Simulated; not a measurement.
# K2F10, a composed functional: a self-consistent calculation at fixed positions

Program: an electronic-structure code (development build), plane waves with its own PAW datasets. The cell matches entry 4335158 of the Crystallography Open Database, at 1.032 times its volume per atom.

## Input

Lengths are in Å, energies in eV and positions fractional. Keys for the starting density, mixing and convergence are left out.

```yaml
crystal:
  lattice:
    - [0.0, 6.353388, 0.0]
    - [6.353388, 0.0, 0.0]
    - [3.176694, 3.176694, -6.536804]
  atoms:
    - { symbol: K, position: [0.875, 0.625, 0.75] }
    - { symbol: K, position: [0.125, 0.375, 0.25] }
    - { symbol: F, position: [0.375, 0.125, 0.75] }
    - { symbol: F, position: [0.625, 0.875, 0.25] }
    - { symbol: F, position: [0.52979, 0.2421, 0.05244] }
    - { symbol: F, position: [0.7421, 0.41777, 0.55244] }
    - { symbol: F, position: [0.91777, 0.70546, 0.05244] }
    - { symbol: F, position: [0.20546, 0.02979, 0.55244] }
    - { symbol: F, position: [0.47021, 0.7579, 0.94756] }
    - { symbol: F, position: [0.2579, 0.58223, 0.44756] }
    - { symbol: F, position: [0.08223, 0.29454, 0.94756] }
    - { symbol: F, position: [0.79454, 0.97021, 0.44756] }
kpoints:
  mp_grid: { grid: [3, 3, 3], shift: [0.0, 0.0, 0.5] }
magnetization:
  spin_polarized: false
scf:
  occupations: { method: fermi_dirac }
  lower_state_search: "off"
hamiltonian:
  pseudopotentials: { kind: paw }
  xc:
    exchange: { pbe: { weight: 1.0, kappa: 0.484, mu: 0.1149 } }
    correlation: lda
basis:
  ecutwfc: 420
```

## Result

- Free energy: -11099.0908 eV per cell, -924.9242 eV per atom (its zero depends on the PAW datasets)
- Energy extrapolated to zero smearing: -11098.4193 eV per cell
- Valence electrons: 88
- k-points at the start of the run: 6
- Spin: not polarised

Electrons near each atom are the smooth valence density's integral over a sphere (radii in Å: K 1.40, F 0.96). The spheres may overlap, only waves up to 11 Å⁻¹ are summed, and the values aren't ionic charges.

| Atom | Electrons |
|---|---|
| K 1 | 7.82 |
| K 2 | 7.82 |
| F 3 | 6.22 |
| F 4 | 6.22 |
| F 5 | 6.35 |
| F 6 | 6.35 |
| F 7 | 6.35 |
| F 8 | 6.35 |
| F 9 | 6.35 |
| F 10 | 6.35 |
| F 11 | 6.35 |
| F 12 | 6.35 |

Long-wave Fourier components of the smooth valence density, as its integral over the cell times exp(-iG·r), in electrons:

| h k l | d, Å | Re | Im |
|---|---|---|---|
| 0 1 0 | 5.714 | -2.60 | 0.00 |
| 0 1 1 | 5.714 | -2.60 | 0.00 |
| 1 0 0 | 5.714 | 2.60 | 0.00 |
| 1 0 1 | 5.714 | -2.60 | 0.00 |
| 1 1 0 | 3.702 | -22.8 | 0.00 |
| 1 1 2 | 3.702 | 22.8 | 0.00 |
| 1 -1 1 | 3.702 | 22.8 | 0.00 |
| 1 -1 -1 | 3.702 | -22.8 | 0.00 |
| 0 1 2 | 3.594 | -5.90 | 0.00 |
| 0 1 -1 | 3.594 | -5.90 | 0.00 |
| 1 0 2 | 3.594 | 5.90 | 0.00 |
| 1 0 -1 | 3.594 | -5.90 | 0.00 |
| 0 0 2 | 3.268 | 13.5 | 0.00 |
| 0 2 1 | 3.177 | -16.7 | 0.00 |

This state isn't known to be the ground state.
